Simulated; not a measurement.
# F2O2Cl2Pb4, a composed functional: a self-consistent calculation at fixed positions

Program: an electronic-structure code (development build), plane waves with its own PAW datasets. The cell is strained, with displaced atoms. It was generated, and needn't be a real material.

## Input

Lengths are in Å, energies in eV and positions fractional. Keys for the starting density, mixing and convergence are left out.

```yaml
crystal:
  lattice:
    - [-5.737822, 0.031809, -0.04259]
    - [0.031669, -5.824428, -0.0526]
    - [0.030594, 2.969807, 6.338382]
  atoms:
    - { symbol: F, position: [0.507095, 0.24149, 0.493484] }
    - { symbol: F, position: [0.478637, 0.757924, 0.520508] }
    - { symbol: O, position: [0.010531, 0.240892, 0.482952] }
    - { symbol: O, position: [0.997479, 0.770926, 0.524866] }
    - { symbol: Cl, position: [0.787771, 0.24524, 0.998351] }
    - { symbol: Cl, position: [0.225145, 0.762213, 0.998915] }
    - { symbol: Pb, position: [0.773784, 0.914907, 0.276305] }
    - { symbol: Pb, position: [0.236799, 0.39111, 0.28527] }
    - { symbol: Pb, position: [0.785743, 0.576809, 0.670339] }
    - { symbol: Pb, position: [0.20762, 0.112893, 0.71806] }
kpoints:
  mp_grid: { grid: [3, 4, 3], shift: [0.5, 0.5, 0.5] }
magnetization:
  spin_polarized: false
scf:
  occupations: { method: fermi_dirac, width: 0.0493 }
  lower_state_search: "off"
hamiltonian:
  pseudopotentials: { kind: paw }
  xc: { exchange: r2scan, correlation: pbe }
basis:
  ecutwfc: 500
```

## Result

- Free energy: -52606.5092 eV per cell, -5260.6509 eV per atom (its zero depends on the PAW datasets)
- Energy extrapolated to zero smearing: -52606.5092 eV per cell
- Valence electrons: 96
- k-points at the start of the run: 18
- Spin: not polarised

Electrons near each atom are the smooth valence density's integral over a sphere (radii in Å: F 0.96, O 0.95, Cl 1.28, Pb 1.40). The spheres may overlap, only waves up to 11 Å⁻¹ are summed, and the values aren't ionic charges.

| Atom | Electrons |
|---|---|
| F 1 | 6.74 |
| F 2 | 6.72 |
| O 3 | 5.71 |
| O 4 | 5.69 |
| Cl 5 | 6.22 |
| Cl 6 | 6.22 |
| Pb 7 | 11.79 |
| Pb 8 | 11.78 |
| Pb 9 | 11.94 |
| Pb 10 | 11.86 |

Long-wave Fourier components of the smooth valence density, as its integral over the cell times exp(-iG·r), in electrons:

| h k l | d, Å | Re | Im |
|---|---|---|---|
| 0 0 1 | 6.311 | -24.8 | -0.14 |
| 1 0 0 | 5.737 | 8.49 | -0.95 |
| 0 1 -1 | 5.325 | 3.44 | 0.95 |
| 0 1 0 | 5.251 | 1.84 | -3.31 |
| 1 0 -1 | 4.277 | 0.95 | -3.32 |
| 1 0 1 | 4.214 | 2.75 | 0.48 |
| 1 -1 1 | 3.910 | 14.3 | 1.30 |
| 1 -1 0 | 3.905 | 11.8 | 0.73 |
| 1 1 -1 | 3.895 | -15.1 | 0.81 |
| 1 1 0 | 3.843 | -9.57 | -0.81 |
| 0 1 -2 | 3.440 | -7.41 | 0.16 |
| 0 1 1 | 3.381 | 0.17 | -1.30 |
| 0 0 2 | 3.155 | 1.72 | -5.07 |
| 1 1 -2 | 2.958 | 31.7 | -4.40 |

This state isn't known to be the ground state.
